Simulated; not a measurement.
# SmRh3B2, PBE: a self-consistent calculation at fixed positions

Program: an electronic-structure code (development build), plane waves with its own PAW datasets. The cell matches entry 1510815 of the Crystallography Open Database, at 0.973 times its volume per atom.

## Input

Lengths are in Å, energies in eV and positions fractional. Keys for the starting density, mixing and convergence are left out.

```yaml
crystal:
  lattice:
    - [5.3841235, 0.0, 0.0]
    - [-2.69206175, 4.66279168, 0.0]
    - [0.0, 0.0, 3.08103073]
  atoms:
    - { symbol: Sm, position: [0.0, 0.0, 0.0], spin: 5.0 }
    - { symbol: Rh, position: [0.5, 0.0, 0.5], spin: 1.0 }
    - { symbol: Rh, position: [0.5, 0.5, 0.5], spin: 1.0 }
    - { symbol: Rh, position: [0.0, 0.5, 0.5], spin: 1.0 }
    - { symbol: B, position: [0.3333, 0.6667, 0.0], spin: 0.0 }
    - { symbol: B, position: [0.6666, 0.3333, 0.0], spin: 0.0 }
kpoints:
  mp_grid: { grid: [4, 4, 6], shift: [0.0, 0.0, 0.5] }
magnetization:
  spin_polarized: true
scf:
  occupations: { method: fermi_dirac }
hamiltonian:
  pseudopotentials: { kind: paw }
  xc: pbe
basis:
  ecutwfc: 420
```

## Result

- Free energy: -27768.7569 eV per cell, -4628.1262 eV per atom (its zero depends on the PAW datasets)
- Energy extrapolated to zero smearing: -27768.6158 eV per cell
- Valence electrons: 73
- k-points at the start of the run: 21
- Spin: collinear
- Total spin moment of the cell: about 5.6 μB

Electrons near each atom are the smooth valence density's integral over a sphere (radii in Å: Sm 1.40, Rh 1.40, B 1.15). The spheres may overlap, only waves up to 11 Å⁻¹ are summed, and the values aren't ionic charges. The spin moments are the program's own, from other spheres that don't overlap.

| Atom | Electrons | Spin moment, μB |
|---|---|---|
| Sm 1 | 13.89 | 5.49 |
| Rh 2 | 16.72 | -0.02 |
| Rh 3 | 16.71 | -0.02 |
| Rh 4 | 16.71 | -0.02 |
| B 5 | 3.08 | 0.00 |
| B 6 | 3.08 | 0.00 |

Long-wave Fourier components of the smooth valence density, as its integral over the cell times exp(-iG·r), in electrons:

| h k l | d, Å | Re | Im |
|---|---|---|---|
| 0 1 0 | 4.663 | -4.00 | 0.00 |
| 1 0 0 | 4.663 | -4.00 | 0.00 |
| 1 -1 0 | 4.663 | -4.00 | 0.00 |
| 0 0 1 | 3.081 | -21.0 | 0.00 |
| 1 1 0 | 2.692 | 0.16 | 0.00 |
| 1 -2 0 | 2.692 | 0.16 | 0.00 |
| 2 -1 0 | 2.692 | 0.16 | 0.00 |
| 0 1 1 | 2.571 | 15.6 | 0.00 |
| 0 1 -1 | 2.571 | 15.6 | 0.00 |
| 1 0 1 | 2.571 | 15.6 | 0.00 |
| 1 0 -1 | 2.571 | 15.6 | 0.00 |
| 1 -1 1 | 2.571 | 15.6 | 0.00 |
| 1 -1 -1 | 2.571 | 15.6 | 0.00 |
| 0 2 0 | 2.331 | 30.3 | 0.00 |

This state isn't known to be the ground state. An open f shell has many self-consistent states, and a run often ends in a higher one.
